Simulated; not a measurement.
# W, PBE: a self-consistent calculation at fixed positions

Program: an electronic-structure code (development build), plane waves with its own PAW datasets. The system is an isolated atom, molecule or cluster in a periodic box.

## Input

Lengths are in Å, energies in eV and positions fractional. Keys for the starting density, mixing and convergence are left out.

```yaml
crystal:
  lattice:
    - [10.13266, 0.0, 0.0]
    - [0.0, 9.197513, 0.0]
    - [0.0, 0.0, 11.027106]
  atoms:
    - { symbol: W, position: [0.170583, 0.569094, 0.276049] }
kpoints:
  mp_grid: { grid: [1, 1, 1], shift: [0.0, 0.0, 0.0] }
magnetization:
  spin_polarized: false
scf:
  occupations: { method: fermi_dirac }
  lower_state_search: "off"
hamiltonian:
  pseudopotentials: { kind: paw }
  xc: pbe
basis:
  ecutwfc: 420
```

## Result

- Free energy: -10374.0670 eV per cell, -10374.0670 eV per atom (its zero depends on the PAW datasets)
- Energy extrapolated to zero smearing: -10373.7305 eV per cell
- Valence electrons: 14
- k-points at the start of the run: 1
- Spin: not polarised

Electrons near each atom are the smooth valence density's integral over a sphere (radii in Å: W 1.40). The spheres may overlap, only waves up to 11 Å⁻¹ are summed, and the values aren't ionic charges.

| Atom | Electrons |
|---|---|
| W 1 | 11.77 |

Long-wave Fourier components of the smooth valence density, as its integral over the cell times exp(-iG·r), in electrons:

| h k l | d, Å | Re | Im |
|---|---|---|---|
| 0 0 1 | 11.027 | -2.15 | -13.0 |
| 1 0 0 | 10.133 | 6.24 | -11.4 |
| 0 1 0 | 9.197 | -11.6 | 5.40 |
| 1 0 1 | 7.461 | -11.6 | -4.05 |
| 1 0 -1 | 7.461 | 9.70 | 7.57 |
| 0 1 1 | 7.063 | 6.82 | 10.0 |
| 0 1 -1 | 7.063 | -3.24 | -11.7 |
| 1 1 0 | 6.810 | -0.78 | 12.0 |
| 1 -1 0 | 6.810 | -9.64 | 7.15 |
| 1 1 1 | 5.794 | 11.3 | -1.12 |
| 1 1 -1 | 5.794 | -11.1 | -2.58 |
| 1 -1 1 | 5.794 | 8.17 | 7.91 |
| 1 -1 -1 | 5.794 | -5.19 | -10.1 |
| 0 0 2 | 5.514 | -10.6 | 3.59 |

This state isn't known to be the ground state.
